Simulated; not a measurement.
# Cd4P6Cl2, r2SCAN: a self-consistent calculation at fixed positions

Program: an electronic-structure code (development build), plane waves with its own PAW datasets. The cell is strained, with displaced atoms. It was generated, and needn't be a real material.

## Input

Lengths are in Å, energies in eV and positions fractional. Keys for the starting density, mixing and convergence are left out.

```yaml
crystal:
  lattice:
    - [4.074695, 4.581477, -0.005552]
    - [4.05772, -4.566419, 0.043148]
    - [1.409499, 0.042897, -7.526612]
  atoms:
    - { symbol: Cd, position: [0.147127, 0.839211, 0.014106] }
    - { symbol: Cd, position: [0.857055, 0.211153, 0.485939] }
    - { symbol: Cd, position: [0.645659, 0.37468, 0.897897] }
    - { symbol: Cd, position: [0.357354, 0.617144, 0.408433] }
    - { symbol: P, position: [0.172017, 0.103575, 0.694146] }
    - { symbol: P, position: [0.065628, 0.176883, 0.196518] }
    - { symbol: P, position: [0.018433, 0.464595, 0.950685] }
    - { symbol: P, position: [0.44659, 0.001215, 0.437515] }
    - { symbol: P, position: [0.40752, 0.303575, 0.210839] }
    - { symbol: P, position: [0.308719, 0.366727, 0.739492] }
    - { symbol: Cl, position: [0.60588, 0.884956, 0.998318] }
    - { symbol: Cl, position: [0.917102, 0.589283, 0.506242] }
kpoints:
  mp_grid: { grid: [3, 3, 3], shift: [0.5, 0.0, 0.5] }
magnetization:
  spin_polarized: false
scf:
  occupations: { method: fermi_dirac, width: 0.0554 }
  lower_state_search: "off"
hamiltonian:
  pseudopotentials: { kind: paw }
  xc: r2scan
basis:
  ecutwfc: 500
```

## Result

- Free energy: -39796.8008 eV per cell, -3316.4001 eV per atom (its zero depends on the PAW datasets)
- Energy extrapolated to zero smearing: -39796.8008 eV per cell
- Valence electrons: 124
- k-points at the start of the run: 14
- Spin: not polarised

Electrons near each atom are the smooth valence density's integral over a sphere (radii in Å: Cd 1.40, P 1.39, Cl 1.28). The spheres may overlap, only waves up to 11 Å⁻¹ are summed, and the values aren't ionic charges.

| Atom | Electrons |
|---|---|
| Cd 1 | 18.69 |
| Cd 2 | 18.83 |
| Cd 3 | 18.81 |
| Cd 4 | 18.78 |
| P 5 | 4.98 |
| P 6 | 4.60 |
| P 7 | 4.51 |
| P 8 | 4.34 |
| P 9 | 4.60 |
| P 10 | 5.11 |
| Cl 11 | 6.17 |
| Cl 12 | 6.29 |

Long-wave Fourier components of the smooth valence density, as its integral over the cell times exp(-iG·r), in electrons:

| h k l | d, Å | Re | Im |
|---|---|---|---|
| 0 0 1 | 7.533 | 0.12 | -2.14 |
| 1 0 0 | 6.027 | 1.21 | -5.83 |
| 0 1 0 | 6.017 | -11.4 | -8.89 |
| 1 0 1 | 5.071 | -15.6 | -2.83 |
| 0 1 1 | 5.025 | 19.5 | 6.68 |
| 1 -1 0 | 4.574 | -17.5 | -1.69 |
| 0 1 -1 | 4.433 | -3.66 | 14.0 |
| 1 0 -1 | 4.410 | 9.56 | -3.15 |
| 1 1 0 | 4.000 | 43.7 | -6.22 |
| 1 -1 1 | 3.928 | 21.7 | -39.7 |
| 1 -1 -1 | 3.891 | -12.6 | -42.7 |
| 1 1 1 | 3.829 | 2.64 | 1.70 |
| 0 0 2 | 3.766 | 44.7 | 26.8 |
| 1 0 2 | 3.420 | 5.27 | -10.5 |

This state isn't known to be the ground state.
